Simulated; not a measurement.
# Cr4Si2O8, a composed functional: a self-consistent calculation at fixed positions

Program: an electronic-structure code (development build), plane waves with its own PAW datasets. The cell is a known structure type with other elements put in, at an estimated volume. It was generated, and needn't be a real material.

## Input

Lengths are in Å, energies in eV and positions fractional. Keys for the starting density, mixing and convergence are left out.

```yaml
crystal:
  lattice:
    - [0.0, 4.13601786, 4.13601786]
    - [4.13601786, 0.0, 4.13601786]
    - [4.13601786, 4.13601786, 0.0]
  atoms:
    - { symbol: Cr, position: [0.625, 0.625, 0.625] }
    - { symbol: Cr, position: [0.125, 0.625, 0.625] }
    - { symbol: Cr, position: [0.625, 0.625, 0.125] }
    - { symbol: Cr, position: [0.625, 0.125, 0.625] }
    - { symbol: Si, position: [0.0, 0.0, 0.0] }
    - { symbol: Si, position: [0.25, 0.25, 0.25] }
    - { symbol: O, position: [0.3685, 0.3685, 0.3685] }
    - { symbol: O, position: [0.3555, 0.8815, 0.8815] }
    - { symbol: O, position: [0.3685, 0.3685, 0.8945] }
    - { symbol: O, position: [0.8815, 0.3555, 0.8815] }
    - { symbol: O, position: [0.8945, 0.3685, 0.3685] }
    - { symbol: O, position: [0.8815, 0.8815, 0.8815] }
    - { symbol: O, position: [0.3685, 0.8945, 0.3685] }
    - { symbol: O, position: [0.8815, 0.8815, 0.3555] }
kpoints:
  mp_grid: { grid: [4, 4, 4], shift: [0.0, 0.0, 0.0] }
magnetization:
  spin_polarized: false
scf:
  occupations: { method: fermi_dirac, width: 0.0241 }
  lower_state_search: "off"
hamiltonian:
  pseudopotentials: { kind: paw }
  xc:
    exchange: { pbe: { weight: 1.0, kappa: 1.249, mu: 0.1848 } }
    correlation: { pbe: { weight: 1.0, beta: 0.0344 } }
basis:
  ecutwfc: 420
```

## Result

- Free energy: -19321.1106 eV per cell, -1380.0793 eV per atom (its zero depends on the PAW datasets)
- Energy extrapolated to zero smearing: -19321.0981 eV per cell
- Valence electrons: 112
- k-points at the start of the run: 8
- Spin: not polarised

Electrons near each atom are the smooth valence density's integral over a sphere (radii in Å: Cr 1.40, Si 1.40, O 0.95). The spheres may overlap, only waves up to 11 Å⁻¹ are summed, and the values aren't ionic charges.

| Atom | Electrons |
|---|---|
| Cr 1 | 13.53 |
| Cr 2 | 13.53 |
| Cr 3 | 13.53 |
| Cr 4 | 13.53 |
| Si 5 | 6.09 |
| Si 6 | 6.09 |
| O 7 | 5.80 |
| O 8 | 5.80 |
| O 9 | 5.80 |
| O 10 | 5.80 |
| O 11 | 5.80 |
| O 12 | 5.80 |
| O 13 | 5.80 |
| O 14 | 5.80 |

Long-wave Fourier components of the smooth valence density, as its integral over the cell times exp(-iG·r), in electrons:

| h k l | d, Å | Re | Im |
|---|---|---|---|
| 0 0 1 | 4.776 | -12.4 | 12.4 |
| 0 1 0 | 4.776 | -12.4 | 12.4 |
| 1 0 0 | 4.776 | -12.4 | 12.4 |
| 1 1 1 | 4.776 | -12.4 | -12.4 |
| 0 1 -1 | 2.925 | 1.93 | 0.00 |
| 1 0 -1 | 2.925 | 1.93 | 0.00 |
| 1 1 2 | 2.925 | 1.93 | 0.00 |
| 1 2 1 | 2.925 | 1.93 | 0.00 |
| 1 -1 0 | 2.925 | 1.93 | 0.00 |
| 2 1 1 | 2.925 | 1.93 | 0.00 |
| 0 1 2 | 2.494 | 12.5 | 12.5 |
| 0 2 1 | 2.494 | 12.5 | 12.5 |
| 1 0 2 | 2.494 | 12.5 | 12.5 |
| 1 1 -1 | 2.494 | 12.5 | -12.5 |

This state isn't known to be the ground state.
